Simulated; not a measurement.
# SnOYb3, PBE +U: a self-consistent calculation at fixed positions

Program: an electronic-structure code (development build), plane waves with its own PAW datasets. The cell is strained, with displaced atoms. It was generated, and needn't be a real material.

## Input

Lengths are in Å, energies in eV and positions fractional. Keys for the starting density, mixing and convergence are left out.

```yaml
crystal:
  lattice:
    - [4.864855, 0.044777, -0.029294]
    - [0.044777, 4.738643, 0.01565]
    - [-0.029294, 0.01565, 4.939958]
  atoms:
    - { symbol: Sn, position: [0.963119, 0.98082, 0.049639] }
    - { symbol: O, position: [0.507459, 0.54544, 0.492719] }
    - { symbol: Yb, position: [0.93396, 0.547945, 0.51212] }
    - { symbol: Yb, position: [0.46533, 0.998117, 0.480707] }
    - { symbol: Yb, position: [0.491047, 0.549154, 0.007253] }
kpoints:
  mp_grid: { grid: [4, 4, 4], shift: [0.0, 0.0, 0.0] }
magnetization:
  spin_polarized: true
scf:
  occupations: { method: fermi_dirac }
hamiltonian:
  pseudopotentials: { kind: paw }
  xc: pbe
  hubbard:
    projectors: all-electron-ortho-atomic
    sites: [{ species: Yb, l: f, u_eff: 6.02 }]
basis:
  ecutwfc: 420
```

## Result

- Free energy: -47979.7824 eV per cell, -9595.9565 eV per atom (its zero depends on the PAW datasets)
- Energy extrapolated to zero smearing: -47979.7783 eV per cell
- Valence electrons: 92
- k-points at the start of the run: 36
- Spin: collinear, with every site's spin moment under 0.01 μB

Electrons near each atom are the smooth valence density's integral over a sphere (radii in Å: Sn 1.40, O 0.95, Yb 1.40). The spheres may overlap, only waves up to 11 Å⁻¹ are summed, and the values aren't ionic charges.

| Atom | Electrons |
|---|---|
| Sn 1 | 12.38 |
| O 2 | 5.74 |
| Yb 3 | 22.35 |
| Yb 4 | 22.29 |
| Yb 5 | 22.20 |

Long-wave Fourier components of the smooth valence density, as its integral over the cell times exp(-iG·r), in electrons:

| h k l | d, Å | Re | Im |
|---|---|---|---|
| 0 0 1 | 4.940 | -14.9 | -5.61 |
| 1 0 0 | 4.864 | -16.0 | 5.55 |
| 0 1 0 | 4.738 | -12.4 | 15.3 |
| 1 0 -1 | 3.487 | -2.97 | -4.23 |
| 1 0 1 | 3.445 | -3.80 | -0.95 |
| 0 1 1 | 3.431 | -4.04 | -5.64 |
| 1 1 0 | 3.426 | -4.62 | -8.96 |
| 0 1 -1 | 3.408 | -4.62 | 4.81 |
| 1 -1 0 | 3.363 | -0.46 | -6.76 |
| 1 1 -1 | 2.820 | 49.1 | 7.81 |
| 1 1 1 | 2.810 | 49.5 | 2.95 |
| 1 -1 -1 | 2.797 | 44.2 | 21.3 |
| 1 -1 1 | 2.763 | 45.7 | 16.7 |
| 0 0 2 | 2.470 | 52.4 | -3.58 |

This state isn't known to be the ground state.
